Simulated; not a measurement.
# BaCaBr4O7, r2SCAN: a self-consistent calculation at fixed positions

Program: an electronic-structure code (development build), plane waves with its own PAW datasets. The cell is a crystal's, with a point defect. It was generated, and needn't be a real material.

## Input

Lengths are in Å, energies in eV and positions fractional. Keys for the starting density, mixing and convergence are left out.

```yaml
crystal:
  lattice:
    - [6.104475, -0.020162, -0.153244]
    - [-3.069698, 5.168042, 0.041903]
    - [-0.218317, -0.057114, 8.655505]
  atoms:
    - { symbol: Ba, position: [0.012919, 0.995248, 0.005963] }
    - { symbol: Ca, position: [0.991153, 0.995588, 0.496878] }
    - { symbol: Br, position: [0.309512, 0.657856, 0.249693] }
    - { symbol: Br, position: [0.314674, 0.661575, 0.768547] }
    - { symbol: Br, position: [0.664311, 0.339788, 0.76856] }
    - { symbol: Br, position: [0.646499, 0.301818, 0.23379] }
    - { symbol: O, position: [0.340089, 0.679421, 0.011721] }
    - { symbol: O, position: [0.651493, 0.306459, 0.004861] }
    - { symbol: O, position: [0.006034, 0.331891, 0.300138] }
    - { symbol: O, position: [0.675051, 0.685954, 0.31061] }
    - { symbol: O, position: [0.009792, 0.65881, 0.692477] }
    - { symbol: O, position: [0.66723, 0.998635, 0.709132] }
    - { symbol: O, position: [0.337705, 0.336739, 0.683525] }
kpoints:
  mp_grid: { grid: [4, 4, 2], shift: [0.5, 0.5, 0.5] }
magnetization:
  spin_polarized: false
scf:
  occupations: { method: fermi_dirac }
  lower_state_search: "off"
hamiltonian:
  pseudopotentials: { kind: paw }
  xc: r2scan
total_charge: -1
basis:
  ecutwfc: 500
```

## Result

- Free energy: -22914.9380 eV per cell, -1762.6875 eV per atom (its zero depends on the PAW datasets)
- Energy extrapolated to zero smearing: -22914.8526 eV per cell
- Valence electrons: 91
- k-points at the start of the run: 16
- Spin: not polarised

Electrons near each atom are the smooth valence density's integral over a sphere (radii in Å: Ba 1.40, Ca 1.40, Br 1.40, O 0.95). The spheres may overlap, only waves up to 11 Å⁻¹ are summed, and the values aren't ionic charges.

| Atom | Electrons |
|---|---|
| Ba 1 | 7.24 |
| Ca 2 | 8.29 |
| Br 3 | 6.18 |
| Br 4 | 6.23 |
| Br 5 | 6.19 |
| Br 6 | 6.17 |
| O 7 | 5.47 |
| O 8 | 5.51 |
| O 9 | 5.55 |
| O 10 | 5.49 |
| O 11 | 5.56 |
| O 12 | 5.49 |
| O 13 | 5.50 |

Long-wave Fourier components of the smooth valence density, as its integral over the cell times exp(-iG·r), in electrons:

| h k l | d, Å | Re | Im |
|---|---|---|---|
| 0 0 1 | 8.647 | 3.19 | 4.23 |
| 1 -1 0 | 5.266 | -0.22 | 4.80 |
| 1 0 0 | 5.233 | 1.18 | 3.44 |
| 0 1 0 | 5.157 | -5.08 | -0.12 |
| 1 0 -1 | 4.580 | -12.8 | 0.88 |
| 1 -1 -1 | 4.573 | -14.6 | 0.20 |
| 0 1 -1 | 4.456 | -3.77 | -4.27 |
| 1 -1 1 | 4.426 | -5.10 | -5.11 |
| 0 1 1 | 4.403 | -4.06 | 2.67 |
| 1 0 1 | 4.381 | -5.26 | -4.20 |
| 0 0 2 | 4.323 | -14.5 | -3.40 |
| 1 0 -2 | 3.418 | 12.9 | -4.48 |
| 1 -1 -2 | 3.403 | 14.7 | -5.80 |
| 0 1 -2 | 3.336 | 16.2 | 2.09 |

This state isn't known to be the ground state.
